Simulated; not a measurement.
# Zr4Te4, PBEsol: a self-consistent calculation at fixed positions

Program: an electronic-structure code (development build), plane waves with its own PAW datasets. The cell is disordered. It was generated, and needn't be a real material.

## Input

Lengths are in Å, energies in eV and positions fractional. Keys for the starting density, mixing and convergence are left out.

```yaml
crystal:
  lattice:
    - [5.49206, -3.392382, 0.83965]
    - [1.43027, 5.273853, -0.696451]
    - [-0.527228, -0.077552, 6.063727]
  atoms:
    - { symbol: Zr, position: [0.793456, 0.373311, 0.388834] }
    - { symbol: Zr, position: [0.480323, 0.644126, 0.20454] }
    - { symbol: Zr, position: [0.320951, 0.068141, 0.535375] }
    - { symbol: Zr, position: [0.647131, 0.096453, 0.908378] }
    - { symbol: Te, position: [0.119186, 0.34662, 0.905512] }
    - { symbol: Te, position: [0.820558, 0.64731, 0.853349] }
    - { symbol: Te, position: [0.852596, 0.912379, 0.500396] }
    - { symbol: Te, position: [0.192908, 0.938043, 0.06211] }
kpoints:
  mp_grid: { grid: [3, 4, 3], shift: [0.0, 0.0, 0.5] }
magnetization:
  spin_polarized: false
scf:
  occupations: { method: gaussian, width: 0.027 }
  lower_state_search: "off"
hamiltonian:
  pseudopotentials: { kind: paw }
  xc: pbesol
basis:
  ecutwfc: 420
```

## Result

- Free energy: -44119.7304 eV per cell, -5514.9663 eV per atom (its zero depends on the PAW datasets)
- Energy extrapolated to zero smearing: -44119.7286 eV per cell
- Valence electrons: 112
- k-points at the start of the run: 19
- Spin: not polarised

Electrons near each atom are the smooth valence density's integral over a sphere (radii in Å: Zr 1.40, Te 1.40). The spheres may overlap, only waves up to 11 Å⁻¹ are summed, and the values aren't ionic charges.

| Atom | Electrons |
|---|---|
| Zr 1 | 10.00 |
| Zr 2 | 9.96 |
| Zr 3 | 9.95 |
| Zr 4 | 10.11 |
| Te 5 | 14.27 |
| Te 6 | 14.32 |
| Te 7 | 14.37 |
| Te 8 | 14.27 |

Long-wave Fourier components of the smooth valence density, as the integral over the cell of the density times exp(-iG·r), in electrons:

| h k l | d, Å | Re | Im |
|---|---|---|---|
| 1 0 0 | 6.217 | 11.7 | 8.50 |
| 0 0 1 | 6.007 | 12.5 | 5.15 |
| 0 1 0 | 5.202 | 11.8 | 3.04 |
| 1 -1 0 | 4.722 | 7.23 | -9.27 |
| 1 0 1 | 4.354 | -3.77 | -3.40 |
| 1 0 -1 | 4.287 | 8.54 | -24.1 |
| 0 1 -1 | 4.260 | -13.8 | 1.21 |
| 1 -1 1 | 4.010 | -4.59 | 4.62 |
| 0 1 1 | 3.671 | -3.16 | 0.54 |
| 1 1 0 | 3.518 | -9.62 | -9.89 |
| 1 -1 -1 | 3.472 | -7.02 | 0.42 |
| 1 1 -1 | 3.166 | 4.99 | 15.6 |
| 2 0 0 | 3.108 | -20.2 | 4.13 |
| 2 -1 0 | 3.093 | 6.19 | -1.84 |

This state isn't known to be the ground state.
